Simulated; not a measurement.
# Zn4Sn4Y4, a composed functional: a self-consistent calculation at fixed positions

Program: an electronic-structure code (development build), plane waves with its own PAW datasets. The cell is disordered. It was generated, and needn't be a real material.

## Input

Lengths are in Å, energies in eV and positions fractional. Keys for the starting density, mixing and convergence are left out.

```yaml
crystal:
  lattice:
    - [6.205484, -0.869794, -0.09255]
    - [0.965436, 6.115907, -0.045995]
    - [0.181601, -0.485423, 7.50874]
  atoms:
    - { symbol: Zn, position: [0.179515, 0.543043, 0.361395] }
    - { symbol: Zn, position: [0.802317, 0.846099, 0.638488] }
    - { symbol: Zn, position: [0.435059, 0.697281, 0.590202] }
    - { symbol: Zn, position: [0.065135, 0.943591, 0.396744] }
    - { symbol: Sn, position: [0.178098, 0.7683, 0.076708] }
    - { symbol: Sn, position: [0.07588, 0.532404, 0.702543] }
    - { symbol: Sn, position: [0.720421, 0.703257, 0.306579] }
    - { symbol: Sn, position: [0.044454, 0.223072, 0.145954] }
    - { symbol: "Y", position: [0.651329, 0.552738, 0.908401] }
    - { symbol: "Y", position: [0.596311, 0.245924, 0.52231] }
    - { symbol: "Y", position: [0.589697, 0.067943, 0.072917] }
    - { symbol: "Y", position: [0.189707, 0.064203, 0.768409] }
kpoints:
  mp_grid: { grid: [3, 3, 3], shift: [0.5, 0.5, 0.0] }
magnetization:
  spin_polarized: false
scf:
  occupations: { method: fermi_dirac, width: 0.0307 }
  lower_state_search: "off"
hamiltonian:
  pseudopotentials: { kind: paw }
  xc: { exchange: { slater: 0.36, rpw86: 0.64 }, correlation: lda }
basis:
  ecutwfc: 420
```

## Result

- Free energy: -52948.2198 eV per cell, -4412.3517 eV per atom (its zero depends on the PAW datasets)
- Energy extrapolated to zero smearing: -52948.2076 eV per cell
- Valence electrons: 148
- k-points at the start of the run: 14
- Spin: not polarised

Electrons near each atom are the smooth valence density's integral over a sphere (radii in Å: Zn 1.40, Sn 1.40, Y 1.40). The spheres may overlap, only waves up to 11 Å⁻¹ are summed, and the values aren't ionic charges.

| Atom | Electrons |
|---|---|
| Zn 1 | 11.44 |
| Zn 2 | 11.52 |
| Zn 3 | 11.51 |
| Zn 4 | 11.47 |
| Sn 5 | 12.43 |
| Sn 6 | 12.46 |
| Sn 7 | 12.39 |
| Sn 8 | 12.43 |
| Y 9 | 8.92 |
| Y 10 | 8.84 |
| Y 11 | 8.93 |
| Y 12 | 8.96 |

Long-wave Fourier components of the smooth valence density, as its integral over the cell times exp(-iG·r), in electrons:

| h k l | d, Å | Re | Im |
|---|---|---|---|
| 0 0 1 | 7.508 | -13.9 | -4.60 |
| 1 0 0 | 6.265 | 16.9 | -7.27 |
| 0 1 0 | 6.177 | -1.39 | 26.9 |
| 0 1 -1 | 4.937 | 7.04 | -7.91 |
| 1 0 1 | 4.857 | -0.77 | -11.3 |
| 1 0 -1 | 4.765 | 2.79 | 5.88 |
| 0 1 1 | 4.619 | 3.15 | -17.7 |
| 1 1 0 | 4.440 | 2.20 | 2.42 |
| 1 -1 0 | 4.358 | 5.15 | 4.57 |
| 1 1 -1 | 3.882 | -0.97 | -9.74 |
| 1 -1 1 | 3.873 | -5.52 | -6.96 |
| 1 1 1 | 3.764 | -0.77 | -19.3 |
| 0 0 2 | 3.754 | -2.63 | -15.5 |
| 1 -1 -1 | 3.673 | -12.3 | -5.82 |

This state isn't known to be the ground state.
